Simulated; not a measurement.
# Y2Mn4, a composed functional: a self-consistent calculation at fixed positions

Program: an electronic-structure code (development build), plane waves with its own PAW datasets. The cell is a known structure type with other elements put in, at an estimated volume. It was generated, and needn't be a real material.

## Input

Lengths are in Å, energies in eV and positions fractional. Keys for the starting density, mixing and convergence are left out.

```yaml
crystal:
  lattice:
    - [0.0, 3.872187, 3.872187]
    - [3.872187, 0.0, 3.872187]
    - [3.872187, 3.872187, 0.0]
  atoms:
    - { symbol: "Y", position: [0.0, 0.0, 0.0], spin: 0.0 }
    - { symbol: "Y", position: [0.25, 0.25, 0.25], spin: 0.0 }
    - { symbol: Mn, position: [0.625, 0.625, 0.625], spin: 4.5 }
    - { symbol: Mn, position: [0.125, 0.625, 0.625], spin: 4.5 }
    - { symbol: Mn, position: [0.625, 0.625, 0.125], spin: 4.5 }
    - { symbol: Mn, position: [0.625, 0.125, 0.625], spin: 4.5 }
kpoints:
  mp_grid: { grid: [2, 2, 2], shift: [0, 0, 0] }
magnetization:
  spin_polarized: true
scf:
  occupations: { method: fermi_dirac }
hamiltonian:
  pseudopotentials: { kind: paw }
  xc: { exchange: pbesol, correlation: pbesol, exx: { coeff: 0.062 } }
basis:
  ecutwfc: 420
```

## Result

The hybrid ran on the mesh above. Its free energy and density were then corrected to a 4×4×4 mesh, by adding the change that a PBEsol run showed between the two meshes.

- Free energy: -23079.6394 eV per cell, -3846.6066 eV per atom (its zero depends on the PAW datasets)
- Valence electrons: 82
- Spin: collinear
- Total spin moment of the cell: about -0.9 μB

Electrons near each atom are the smooth valence density's integral over a sphere (radii in Å: Y 1.40, Mn 1.40). The spheres may overlap, only waves up to 11 Å⁻¹ are summed, and the values aren't ionic charges. The spin moments are the program's own, from other spheres that don't overlap.

| Atom | Electrons | Spin moment, μB |
|---|---|---|
| Y 1 | 8.93 | -0.03 |
| Y 2 | 8.93 | -0.03 |
| Mn 3 | 14.25 | -3.53 |
| Mn 4 | 14.25 | -3.53 |
| Mn 5 | 14.27 | 3.20 |
| Mn 6 | 14.27 | 3.20 |

Long-wave Fourier components of the smooth valence density, as its integral over the cell times exp(-iG·r), in electrons:

| h k l | d, Å | Re | Im |
|---|---|---|---|
| 0 0 1 | 4.471 | -10.1 | 10.1 |
| 0 1 0 | 4.471 | -10.1 | 10.1 |
| 1 0 0 | 4.471 | -10.2 | 10.2 |
| 1 1 1 | 4.471 | -10.2 | -10.2 |
| 0 1 1 | 3.872 | 0.00 | 0.04 |
| 1 2 1 | 2.738 | 9.28 | 0.00 |
| 2 1 1 | 2.738 | 9.39 | 0.00 |
| 0 1 -1 | 2.738 | 9.38 | 0.00 |
| 1 0 -1 | 2.738 | 9.28 | 0.00 |
| 1 1 2 | 2.738 | 9.28 | 0.00 |
| 1 -1 0 | 2.738 | 9.28 | 0.00 |
| 0 1 2 | 2.335 | 15.9 | 15.9 |
| 0 2 1 | 2.335 | 15.9 | 15.9 |
| 1 0 2 | 2.335 | 15.9 | 15.9 |

This state isn't known to be the ground state.
